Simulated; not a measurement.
# Au2Ba2Sb2, PBE: a self-consistent calculation at fixed positions

Program: an electronic-structure code (development build), plane waves with its own PAW datasets. The cell is disordered. It was generated, and needn't be a real material.

## Input

Lengths are in Å, energies in eV and positions fractional. Keys for the starting density, mixing and convergence are left out.

```yaml
crystal:
  lattice:
    - [5.836805, 0.245862, 0.537419]
    - [-0.458825, 6.174135, -0.602741]
    - [-0.108805, -0.531408, 5.328469]
  atoms:
    - { symbol: Au, position: [0.986124, 0.063842, 0.946208] }
    - { symbol: Au, position: [0.620763, 0.340787, 0.926523] }
    - { symbol: Ba, position: [0.49011, 0.818905, 0.771934] }
    - { symbol: Ba, position: [0.312826, 0.247882, 0.423189] }
    - { symbol: Sb, position: [0.153223, 0.724066, 0.281071] }
    - { symbol: Sb, position: [0.980406, 0.602162, 0.788186] }
kpoints:
  mp_grid: { grid: [3, 3, 4], shift: [0.0, 0.5, 0.5] }
magnetization:
  spin_polarized: false
scf:
  occupations: { method: fermi_dirac }
  lower_state_search: "off"
hamiltonian:
  pseudopotentials: { kind: paw }
  xc: pbe
basis:
  ecutwfc: 420
```

## Result

- Free energy: -51168.5929 eV per cell, -8528.0988 eV per atom (its zero depends on the PAW datasets)
- Energy extrapolated to zero smearing: -51168.5518 eV per cell
- Valence electrons: 88
- k-points at the start of the run: 18
- Spin: not polarised

Electrons near each atom are the smooth valence density's integral over a sphere (radii in Å: Au 1.40, Ba 1.40, Sb 1.40). The spheres may overlap, only waves up to 11 Å⁻¹ are summed, and the values aren't ionic charges.

| Atom | Electrons |
|---|---|
| Au 1 | 17.80 |
| Au 2 | 17.85 |
| Ba 3 | 7.45 |
| Ba 4 | 7.43 |
| Sb 5 | 13.16 |
| Sb 6 | 13.19 |

Long-wave Fourier components of the smooth valence density, as the integral over the cell of the density times exp(-iG·r), in electrons:

| h k l | d, Å | Re | Im |
|---|---|---|---|
| 0 1 0 | 6.101 | -2.89 | -0.90 |
| 1 0 0 | 5.851 | 14.6 | -3.26 |
| 0 0 1 | 5.245 | 25.3 | 15.9 |
| 0 1 -1 | 4.417 | 0.02 | -8.02 |
| 1 -1 0 | 4.284 | -5.36 | -17.6 |
| 1 1 0 | 4.164 | 19.6 | 9.25 |
| 1 0 1 | 4.028 | -10.4 | 16.6 |
| 1 0 -1 | 3.794 | 22.4 | 15.3 |
| 1 -1 1 | 3.652 | 6.58 | -3.97 |
| 0 1 1 | 3.647 | 8.41 | -14.7 |
| 1 1 -1 | 3.410 | 16.3 | 2.14 |
| 1 1 1 | 3.130 | 26.9 | -7.65 |
| 1 -1 -1 | 3.061 | 3.10 | -5.31 |
| 0 2 0 | 3.050 | -8.44 | -6.66 |

This state isn't known to be the ground state.
